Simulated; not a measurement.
# K4Ge2As4, a composed functional: a self-consistent calculation at fixed positions

Program: an electronic-structure code (development build), plane waves with its own PAW datasets. The cell is strained, with displaced atoms. It was generated, and needn't be a real material.

## Input

Lengths are in Å, energies in eV and positions fractional. Keys for the starting density, mixing and convergence are left out.

```yaml
crystal:
  lattice:
    - [0.090776, 0.152964, 6.300372]
    - [6.706395, -3.600873, 3.160232]
    - [6.431832, 3.253276, -2.975963]
  atoms:
    - { symbol: K, position: [0.33732, 0.022531, 0.698936] }
    - { symbol: K, position: [0.658163, 0.979591, 0.320223] }
    - { symbol: K, position: [0.16375, 0.705526, 0.012304] }
    - { symbol: K, position: [0.845197, 0.307399, 0.985737] }
    - { symbol: Ge, position: [0.244819, 0.49448, 0.489664] }
    - { symbol: Ge, position: [0.737216, 0.503436, 0.493872] }
    - { symbol: As, position: [0.334601, 0.775909, 0.430605] }
    - { symbol: As, position: [0.678579, 0.21721, 0.575915] }
    - { symbol: As, position: [0.180425, 0.423456, 0.78212] }
    - { symbol: As, position: [0.812575, 0.589138, 0.214645] }
kpoints:
  mp_grid: { grid: [4, 3, 3], shift: [0.5, 0.5, 0.0] }
magnetization:
  spin_polarized: false
scf:
  occupations: { method: gaussian, width: 0.0136 }
  lower_state_search: "off"
hamiltonian:
  pseudopotentials: { kind: paw }
  xc: { exchange: { rpw86: 0.11, pbe: 0.89 }, correlation: lyp }
basis:
  ecutwfc: 420
```

## Result

- Free energy: -34203.2116 eV per cell, -3420.3212 eV per atom (its zero depends on the PAW datasets)
- Energy extrapolated to zero smearing: -34203.2116 eV per cell
- Valence electrons: 124
- k-points at the start of the run: 18
- Spin: not polarised

Electrons near each atom are the smooth valence density's integral over a sphere (radii in Å: K 1.40, Ge 1.40, As 1.40). The spheres may overlap, only waves up to 11 Å⁻¹ are summed, and the values aren't ionic charges.

| Atom | Electrons |
|---|---|
| K 1 | 7.83 |
| K 2 | 7.84 |
| K 3 | 7.84 |
| K 4 | 7.85 |
| Ge 5 | 13.18 |
| Ge 6 | 13.22 |
| As 7 | 14.15 |
| As 8 | 14.18 |
| As 9 | 14.16 |
| As 10 | 14.25 |

Long-wave Fourier components of the smooth valence density, as its integral over the cell times exp(-iG·r), in electrons:

| h k l | d, Å | Re | Im |
|---|---|---|---|
| 0 1 1 | 6.560 | 33.8 | 1.56 |
| 0 1 0 | 6.314 | -33.6 | 0.96 |
| 0 0 1 | 6.038 | -34.1 | -0.30 |
| 1 1 0 | 5.742 | -0.97 | -0.74 |
| 1 0 -1 | 5.608 | 1.29 | -1.65 |
| 1 0 0 | 4.796 | -2.21 | 0.40 |
| 1 1 -1 | 4.568 | 0.57 | -1.29 |
| 1 -1 -1 | 3.897 | 19.0 | -0.30 |
| 1 2 0 | 3.853 | 21.3 | 0.01 |
| 1 1 1 | 3.846 | -20.0 | -0.06 |
| 0 2 1 | 3.801 | -26.7 | 1.15 |
| 1 0 -2 | 3.652 | -21.3 | 1.27 |
| 1 2 1 | 3.643 | -2.62 | 0.18 |
| 0 1 2 | 3.622 | -24.4 | -1.23 |

This state isn't known to be the ground state.
